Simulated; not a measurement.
# Ru6Pr3Ge6, PBEsol: a self-consistent calculation at fixed positions

Program: an electronic-structure code (development build), plane waves with its own PAW datasets. The cell is a slab in vacuum. It was generated, and needn't be a real material.

## Input

Lengths are in Å, energies in eV and positions fractional. Keys for the starting density, mixing and convergence are left out.

```yaml
crystal:
  lattice:
    - [4.393269, 0.0, 0.0]
    - [1.930067, -5.439081, 0.0]
    - [0.0, 0.0, 27.6123144]
  atoms:
    - { symbol: Ru, position: [0.605454, 0.598427, 0.3408607] }
    - { symbol: Ru, position: [0.508922, 0.913741, 0.47340416] }
    - { symbol: Ru, position: [0.339347, 0.140749, 0.61297262] }
    - { symbol: Ru, position: [0.104301, 0.779981, 0.40496898] }
    - { symbol: Ru, position: [0.924351, 0.02007, 0.54317909] }
    - { symbol: Ru, position: [0.713481, 0.348152, 0.69216633] }
    - { symbol: Pr, position: [0.910773, 0.052144, 0.30783367] }
    - { symbol: Pr, position: [0.747726, 0.306739, 0.43917178] }
    - { symbol: Pr, position: [0.692607, 0.601683, 0.57920766] }
    - { symbol: Ge, position: [0.297604, 0.377648, 0.36537592] }
    - { symbol: Ge, position: [0.112892, 0.682301, 0.49478007] }
    - { symbol: Ge, position: [0.927111, 0.004365, 0.62453753] }
    - { symbol: Ge, position: [0.480664, 0.00481, 0.39440824] }
    - { symbol: Ge, position: [0.381543, 0.254395, 0.5158559] }
    - { symbol: Ge, position: [0.152594, 0.597021, 0.66179512] }
kpoints:
  mp_grid: { grid: [4, 4, 1], shift: [0.5, 0.5, 0.0] }
magnetization:
  spin_polarized: false
scf:
  occupations: { method: fermi_dirac }
  lower_state_search: "off"
hamiltonian:
  pseudopotentials: { kind: paw }
  xc: pbesol
efield:
  axis: 3
  dipole_correction: true
basis:
  ecutwfc: 420
```

## Result

- Free energy: -80939.9846 eV per cell, -5395.9990 eV per atom (its zero depends on the PAW datasets)
- Energy extrapolated to zero smearing: -80939.2243 eV per cell
- Valence electrons: 219
- k-points at the start of the run: 8
- Spin: not polarised

Electrons near each atom are the smooth valence density's integral over a sphere (radii in Å: Ru 1.40, Pr 1.40, Ge 1.40). The spheres may overlap, only waves up to 11 Å⁻¹ are summed, and the values aren't ionic charges.

| Atom | Electrons |
|---|---|
| Ru 1 | 15.11 |
| Ru 2 | 15.55 |
| Ru 3 | 15.16 |
| Ru 4 | 15.27 |
| Ru 5 | 15.42 |
| Ru 6 | 14.75 |
| Pr 7 | 10.40 |
| Pr 8 | 10.58 |
| Pr 9 | 10.39 |
| Ge 10 | 13.63 |
| Ge 11 | 13.44 |
| Ge 12 | 13.72 |
| Ge 13 | 13.81 |
| Ge 14 | 13.57 |
| Ge 15 | 12.87 |

Long-wave Fourier components of the smooth valence density, as its integral over the cell times exp(-iG·r), in electrons:

| h k l | d, Å | Re | Im |
|---|---|---|---|
| 0 0 1 | 27.612 | -163 | -2.54 |
| 0 0 2 | 13.806 | 47.2 | 5.59 |
| 0 0 3 | 9.204 | 33.8 | -7.44 |
| 0 0 4 | 6.903 | -36.8 | 5.09 |
| 0 0 5 | 5.522 | -2.35 | 1.54 |
| 0 1 0 | 5.439 | 15.5 | -4.67 |
| 0 1 1 | 5.337 | -6.38 | -4.19 |
| 0 1 -1 | 5.337 | -32.5 | 2.92 |
| 0 1 2 | 5.061 | 9.41 | 4.58 |
| 0 1 -2 | 5.061 | 40.3 | 13.3 |
| 0 1 3 | 4.683 | -10.8 | 6.26 |
| 0 1 -3 | 4.683 | -28.8 | -23.3 |
| 0 0 6 | 4.602 | 28.2 | -7.72 |
| 0 1 4 | 4.272 | -3.05 | -9.38 |

This state isn't known to be the ground state.
